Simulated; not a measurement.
# TlHgN3O6, PBE: a self-consistent calculation at fixed positions

Program: an electronic-structure code (development build), plane waves with its own PAW datasets. The cell is strained, with displaced atoms. It was generated, and needn't be a real material.

## Input

Lengths are in Å, energies in eV and positions fractional. Keys for the starting density, mixing and convergence are left out.

```yaml
crystal:
  lattice:
    - [5.421678, -0.035551, -0.007183]
    - [-0.035551, 5.448737, -0.01894]
    - [-0.007183, -0.01894, 5.302509]
  atoms:
    - { symbol: Tl, position: [0.007471, 0.99242, 0.999547] }
    - { symbol: Hg, position: [0.497513, 0.487592, 0.50941] }
    - { symbol: "N", position: [0.006402, 0.510026, 0.511558] }
    - { symbol: "N", position: [0.503898, 0.007944, 0.502484] }
    - { symbol: "N", position: [0.508579, 0.503386, 0.008094] }
    - { symbol: O, position: [0.995514, 0.252196, 0.494209] }
    - { symbol: O, position: [0.998332, 0.751635, 0.500098] }
    - { symbol: O, position: [0.498911, 0.002943, 0.231314] }
    - { symbol: O, position: [0.512738, 0.002101, 0.763652] }
    - { symbol: O, position: [0.221624, 0.500376, 0.003913] }
    - { symbol: O, position: [0.743229, 0.492076, 0.004461] }
kpoints:
  mp_grid: { grid: [4, 4, 4], shift: [0.0, 0.0, 0.0] }
magnetization:
  spin_polarized: false
scf:
  occupations: { method: fermi_dirac }
  lower_state_search: "off"
hamiltonian:
  pseudopotentials: { kind: paw }
  xc: pbe
basis:
  ecutwfc: 420
```

## Result

- Free energy: -29789.5718 eV per cell, -2708.1429 eV per atom (its zero depends on the PAW datasets)
- Energy extrapolated to zero smearing: -29789.3448 eV per cell
- Valence electrons: 84
- k-points at the start of the run: 36
- Spin: not polarised

Electrons near each atom are the smooth valence density's integral over a sphere (radii in Å: Tl 1.40, Hg 1.40, N 1.02, O 0.95). The spheres may overlap, only waves up to 11 Å⁻¹ are summed, and the values aren't ionic charges.

| Atom | Electrons |
|---|---|
| Tl 1 | 11.09 |
| Hg 2 | 18.50 |
| N 3 | 5.25 |
| N 4 | 5.04 |
| N 5 | 5.18 |
| O 6 | 5.54 |
| O 7 | 5.68 |
| O 8 | 5.50 |
| O 9 | 5.57 |
| O 10 | 5.39 |
| O 11 | 5.77 |

Long-wave Fourier components of the smooth valence density, as its integral over the cell times exp(-iG·r), in electrons:

| h k l | d, Å | Re | Im |
|---|---|---|---|
| 0 1 0 | 5.448 | -10.9 | -1.14 |
| 1 0 0 | 5.421 | -10.3 | -0.01 |
| 0 0 1 | 5.302 | -9.72 | 0.72 |
| 1 -1 0 | 3.868 | 8.88 | -1.74 |
| 1 1 0 | 3.818 | 9.50 | 2.28 |
| 0 1 -1 | 3.813 | 10.9 | 2.03 |
| 1 0 -1 | 3.796 | 9.90 | 0.51 |
| 0 1 1 | 3.787 | 10.5 | 0.74 |
| 1 0 1 | 3.785 | 9.16 | -0.65 |
| 1 -1 1 | 3.130 | 1.95 | 0.51 |
| 1 -1 -1 | 3.120 | 2.36 | -0.11 |
| 1 1 -1 | 3.109 | 3.13 | -2.30 |
| 1 1 1 | 3.088 | 1.80 | -1.70 |
| 0 2 0 | 2.724 | 33.7 | 1.91 |

This state isn't known to be the ground state.
